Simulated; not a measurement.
# YbGa2Ge2, PBE with spin-orbit coupling: a self-consistent calculation at fixed positions

Program: an electronic-structure code (development build), plane waves with its own PAW datasets. The cell is a known structure type with other elements put in, then strained and with its atoms displaced. It was generated, and needn't be a real material.

## Input

Lengths are in Å, energies in eV and positions fractional. Keys for the starting density, mixing and convergence are left out.

```yaml
crystal:
  lattice:
    - [0.018977, 4.307774, -0.060453]
    - [4.225373, 0.018977, -0.046622]
    - [2.178882, 2.236906, -5.211695]
  atoms:
    - { symbol: Yb, position: [0.011097, 0.97611, 0.968368] }
    - { symbol: Ga, position: [0.680002, 0.186799, 0.535188] }
    - { symbol: Ga, position: [0.18669, 0.726034, 0.530053] }
    - { symbol: Ge, position: [0.349648, 0.408309, 0.238359] }
    - { symbol: Ge, position: [0.573983, 0.527953, 0.803247] }
kpoints:
  mp_grid: { grid: [5, 5, 4], shift: [0.5, 0.0, 0.0] }
magnetization:
  noncollinear: true
  spin_orbit: true
scf:
  occupations: { method: gaussian, width: 0.025 }
hamiltonian:
  pseudopotentials: { kind: paw_fr }
  xc: pbe
basis:
  ecutwfc: 420
```

## Result

- Free energy: -29967.5388 eV per cell, -5993.5078 eV per atom (its zero depends on the PAW datasets)
- Energy extrapolated to zero smearing: -29967.5382 eV per cell
- Valence electrons: 78
- k-points at the start of the run: 51
- Spin: spinor wavefunctions, with every site's spin moment under 0.01 μB

Electrons near each atom are the smooth valence density's integral over a sphere (radii in Å: Yb 1.40, Ga 1.40, Ge 1.40). The spheres may overlap, only waves up to 11 Å⁻¹ are summed, and the values aren't ionic charges.

| Atom | Electrons |
|---|---|
| Yb 1 | 22.13 |
| Ga 2 | 12.21 |
| Ga 3 | 12.21 |
| Ge 4 | 13.21 |
| Ge 5 | 13.34 |

Long-wave Fourier components of the smooth valence density, as its integral over the cell times exp(-iG·r), in electrons:

| h k l | d, Å | Re | Im |
|---|---|---|---|
| 0 0 1 | 5.156 | 2.99 | 8.05 |
| 1 0 1 | 4.014 | 1.41 | 0.53 |
| 0 1 1 | 3.939 | 3.35 | 5.45 |
| 1 0 0 | 3.935 | 1.95 | -5.54 |
| 0 1 0 | 3.880 | 0.80 | -0.61 |
| 1 1 1 | 3.029 | 17.6 | 1.73 |
| 1 -1 0 | 3.003 | 16.4 | -5.51 |
| 1 0 2 | 2.724 | 22.9 | 4.83 |
| 0 1 2 | 2.695 | 27.5 | 7.00 |
| 1 1 2 | 2.653 | 28.1 | 11.4 |
| 1 0 -1 | 2.650 | 23.1 | -0.54 |
| 0 1 -1 | 2.638 | 15.9 | -0.85 |
| 1 -1 1 | 2.600 | 40.4 | -2.11 |
| 1 -1 -1 | 2.590 | 27.0 | -0.76 |

This state isn't known to be the ground state.
